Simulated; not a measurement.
# SnErPd2, r2SCAN +U: a self-consistent calculation at fixed positions

Program: an electronic-structure code (development build), plane waves with its own PAW datasets. The cell is a slab in vacuum. It was generated, and needn't be a real material.

## Input

Lengths are in Å, energies in eV and positions fractional. Keys for the starting density, mixing and convergence are left out.

```yaml
crystal:
  lattice:
    - [4.843964, 0.0, 0.0]
    - [2.399644, -4.215478, 0.0]
    - [0.0, 0.0, 15.767276]
  atoms:
    - { symbol: Sn, position: [0.66469, 0.551319, 0.078659] }
    - { symbol: Er, position: [0.279845, 0.241477, 0.231647], spin: 3.0 }
    - { symbol: Pd, position: [0.298282, 0.315771, 0.026854], spin: -1.0 }
    - { symbol: Pd, position: [0.045135, 0.971568, 0.148573], spin: 1.0 }
kpoints:
  mp_grid: { grid: [4, 4, 1], shift: [0.0, 0.5, 0.0] }
magnetization:
  spin_polarized: true
scf:
  occupations: { method: fermi_dirac, width: 0.0249 }
hamiltonian:
  pseudopotentials: { kind: paw }
  xc: r2scan
  hubbard:
    projectors: all-electron-ortho-atomic
    sites:
      - { species: Er, l: f, u_eff: 4.31 }
      - { species: Pd, l: d, u_eff: 2.53 }
basis:
  ecutwfc: 500
```

## Result

- Free energy: -32106.7784 eV per cell, -8026.6946 eV per atom (its zero depends on the PAW datasets)
- Energy extrapolated to zero smearing: -32106.7762 eV per cell
- Valence electrons: 72
- k-points at the start of the run: 8
- Spin: collinear
- Total spin moment of the cell: about 3.3 μB

Electrons near each atom are the smooth valence density's integral over a sphere (radii in Å: Sn 1.40, Er 1.40, Pd 1.40). The spheres may overlap, only waves up to 11 Å⁻¹ are summed, and the values aren't ionic charges. The spin moments are the program's own, from other spheres that don't overlap.

| Atom | Electrons | Spin moment, μB |
|---|---|---|
| Sn 1 | 12.13 | 0.01 |
| Er 2 | 19.65 | 3.01 |
| Pd 3 | 17.16 | 0.01 |
| Pd 4 | 17.32 | 0.01 |

Long-wave Fourier components of the smooth valence density, as the integral over the cell of the density times exp(-iG·r), in electrons:

| h k l | d, Å | Re | Im |
|---|---|---|---|
| 0 0 1 | 15.767 | 42.6 | -45.0 |
| 0 0 2 | 7.884 | -1.72 | -37.1 |
| 0 0 3 | 5.256 | -6.59 | -6.66 |
| 0 1 0 | 4.215 | -0.41 | -24.2 |
| 1 0 0 | 4.210 | 1.20 | -25.6 |
| 1 1 0 | 4.191 | -11.0 | 0.14 |
| 0 1 1 | 4.072 | -20.9 | -17.1 |
| 0 1 -1 | 4.072 | 9.61 | -3.82 |
| 1 0 1 | 4.067 | -18.6 | -14.7 |
| 1 0 -1 | 4.067 | 16.7 | -5.30 |
| 1 1 1 | 4.050 | -4.36 | 5.72 |
| 1 1 -1 | 4.050 | -0.12 | -5.96 |
| 0 0 4 | 3.942 | 10.3 | -2.42 |
| 0 1 2 | 3.717 | -18.0 | 1.39 |

This state isn't known to be the ground state. An open f shell has many self-consistent states, and a run often ends in a higher one.
